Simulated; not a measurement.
# Lu2P2O8, PBE: a self-consistent calculation at fixed positions

Program: an electronic-structure code (development build), plane waves with its own PAW datasets. The cell is a slab in vacuum. It was generated, and needn't be a real material.

## Input

Lengths are in Å, energies in eV and positions fractional. Keys for the starting density, mixing and convergence are left out.

```yaml
crystal:
  lattice:
    - [5.708449, 0.0, 0.0]
    - [-2.435805, 5.079017, 0.0]
    - [0.0, 0.0, 13.739225]
  atoms:
    - { symbol: Lu, position: [0.568082, 0.835529, 0.200521] }
    - { symbol: Lu, position: [0.094225, 0.848783, 0.038738] }
    - { symbol: P, position: [0.567872, 0.331005, 0.024916] }
    - { symbol: P, position: [0.066612, 0.332757, 0.20762] }
    - { symbol: O, position: [0.503933, 0.105598, 0.091718] }
    - { symbol: O, position: [0.998042, 0.080501, 0.142389] }
    - { symbol: O, position: [0.813966, 0.766682, 0.306448] }
    - { symbol: O, position: [0.810814, 0.270289, 0.268128] }
    - { symbol: O, position: [0.125996, 0.561594, 0.145771] }
    - { symbol: O, position: [0.30867, 0.915867, 0.320545] }
    - { symbol: O, position: [0.302832, 0.381874, 0.259702] }
    - { symbol: O, position: [0.619658, 0.56118, 0.092706] }
kpoints:
  mp_grid: { grid: [4, 4, 1], shift: [0.5, 0.0, 0.0] }
magnetization:
  spin_polarized: false
scf:
  occupations: { method: methfessel_paxton, width: 0.0384 }
  lower_state_search: "off"
hamiltonian:
  pseudopotentials: { kind: paw }
  xc: pbe
basis:
  ecutwfc: 420
```

## Result

- Free energy: -35512.8036 eV per cell, -2959.4003 eV per atom (its zero depends on the PAW datasets)
- Energy extrapolated to zero smearing: -35512.8036 eV per cell
- Valence electrons: 108
- k-points at the start of the run: 8
- Spin: not polarised

Electrons near each atom are the smooth valence density's integral over a sphere (radii in Å: Lu 1.40, P 1.39, O 0.95). The spheres may overlap, only waves up to 11 Å⁻¹ are summed, and the values aren't ionic charges.

| Atom | Electrons |
|---|---|
| Lu 1 | 22.98 |
| Lu 2 | 22.81 |
| P 3 | 7.38 |
| P 4 | 10.40 |
| O 5 | 5.97 |
| O 6 | 5.90 |
| O 7 | 5.26 |
| O 8 | 5.73 |
| O 9 | 6.01 |
| O 10 | 5.18 |
| O 11 | 5.92 |
| O 12 | 5.89 |

Long-wave Fourier components of the smooth valence density, as its integral over the cell times exp(-iG·r), in electrons:

| h k l | d, Å | Re | Im |
|---|---|---|---|
| 0 0 1 | 13.739 | 48.1 | -73.1 |
| 0 0 2 | 6.870 | -15.4 | -38.5 |
| 1 0 0 | 5.147 | -1.66 | -3.00 |
| 0 1 0 | 5.079 | 19.2 | 26.5 |
| 1 0 1 | 4.820 | 10.1 | 2.46 |
| 1 0 -1 | 4.820 | 3.08 | -15.6 |
| 1 -1 0 | 4.799 | -0.74 | -1.61 |
| 0 1 1 | 4.764 | 26.0 | 3.87 |
| 0 1 -1 | 4.764 | -5.15 | 25.3 |
| 0 0 3 | 4.580 | 0.34 | -1.81 |
| 1 -1 1 | 4.530 | 18.0 | -14.0 |
| 1 -1 -1 | 4.530 | -16.3 | -17.0 |
| 1 0 2 | 4.119 | 17.9 | -10.5 |
| 1 0 -2 | 4.119 | 19.2 | -14.4 |

This state isn't known to be the ground state.
